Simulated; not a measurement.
# F2S2La2Pt2, r2SCAN: a self-consistent calculation at fixed positions

Program: an electronic-structure code (development build), plane waves with its own PAW datasets. The cell is a known structure type with other elements put in, then strained and with its atoms displaced. It was generated, and needn't be a real material.

## Input

Lengths are in Å, energies in eV and positions fractional. Keys for the starting density, mixing and convergence are left out.

```yaml
crystal:
  lattice:
    - [4.131984, -0.002265, 0.006061]
    - [-0.002265, 4.129221, -0.003312]
    - [0.012917, -0.007059, 8.786763]
  atoms:
    - { symbol: F, position: [0.248205, 0.717078, 0.977178] }
    - { symbol: F, position: [0.716398, 0.218328, 0.010317] }
    - { symbol: S, position: [0.25261, 0.24683, 0.660079] }
    - { symbol: S, position: [0.767033, 0.76831, 0.365101] }
    - { symbol: La, position: [0.242768, 0.277968, 0.162893] }
    - { symbol: La, position: [0.763331, 0.754972, 0.86822] }
    - { symbol: Pt, position: [0.228422, 0.74049, 0.511442] }
    - { symbol: Pt, position: [0.754368, 0.257247, 0.495331] }
kpoints:
  mp_grid: { grid: [4, 4, 2], shift: [0.0, 0.0, 0.0] }
magnetization:
  spin_polarized: false
scf:
  occupations: { method: fermi_dirac }
  lower_state_search: "off"
hamiltonian:
  pseudopotentials: { kind: paw }
  xc: r2scan
basis:
  ecutwfc: 500
```

## Result

- Free energy: -41041.7510 eV per cell, -5130.2189 eV per atom (its zero depends on the PAW datasets)
- Energy extrapolated to zero smearing: -41041.6926 eV per cell
- Valence electrons: 84
- k-points at the start of the run: 20
- Spin: not polarised

Electrons near each atom are the smooth valence density's integral over a sphere (radii in Å: F 0.96, S 1.32, La 1.40, Pt 1.40). The spheres may overlap, only waves up to 11 Å⁻¹ are summed, and the values aren't ionic charges.

| Atom | Electrons |
|---|---|
| F 1 | 6.82 |
| F 2 | 6.80 |
| S 3 | 5.47 |
| S 4 | 5.64 |
| La 5 | 8.18 |
| La 6 | 8.25 |
| Pt 7 | 17.19 |
| Pt 8 | 17.19 |

Long-wave Fourier components of the smooth valence density, as its integral over the cell times exp(-iG·r), in electrons:

| h k l | d, Å | Re | Im |
|---|---|---|---|
| 0 0 1 | 8.787 | -15.6 | 0.65 |
| 0 0 2 | 4.393 | 34.0 | 0.86 |
| 1 0 0 | 4.132 | 2.17 | -0.07 |
| 0 1 0 | 4.129 | -1.86 | 0.03 |
| 1 0 1 | 3.743 | -3.53 | 0.24 |
| 0 1 -1 | 3.739 | 6.08 | 0.09 |
| 1 0 -1 | 3.735 | -2.61 | 0.24 |
| 0 1 1 | 3.735 | -4.80 | 0.93 |
| 1 0 2 | 3.014 | -11.8 | 2.96 |
| 0 1 -2 | 3.011 | 11.4 | 1.37 |
| 0 1 2 | 3.006 | -13.2 | 2.56 |
| 1 0 -2 | 3.006 | 12.8 | 2.13 |
| 0 0 3 | 2.929 | -13.1 | 3.48 |
| 1 -1 0 | 2.922 | -19.5 | 0.52 |

This state isn't known to be the ground state.
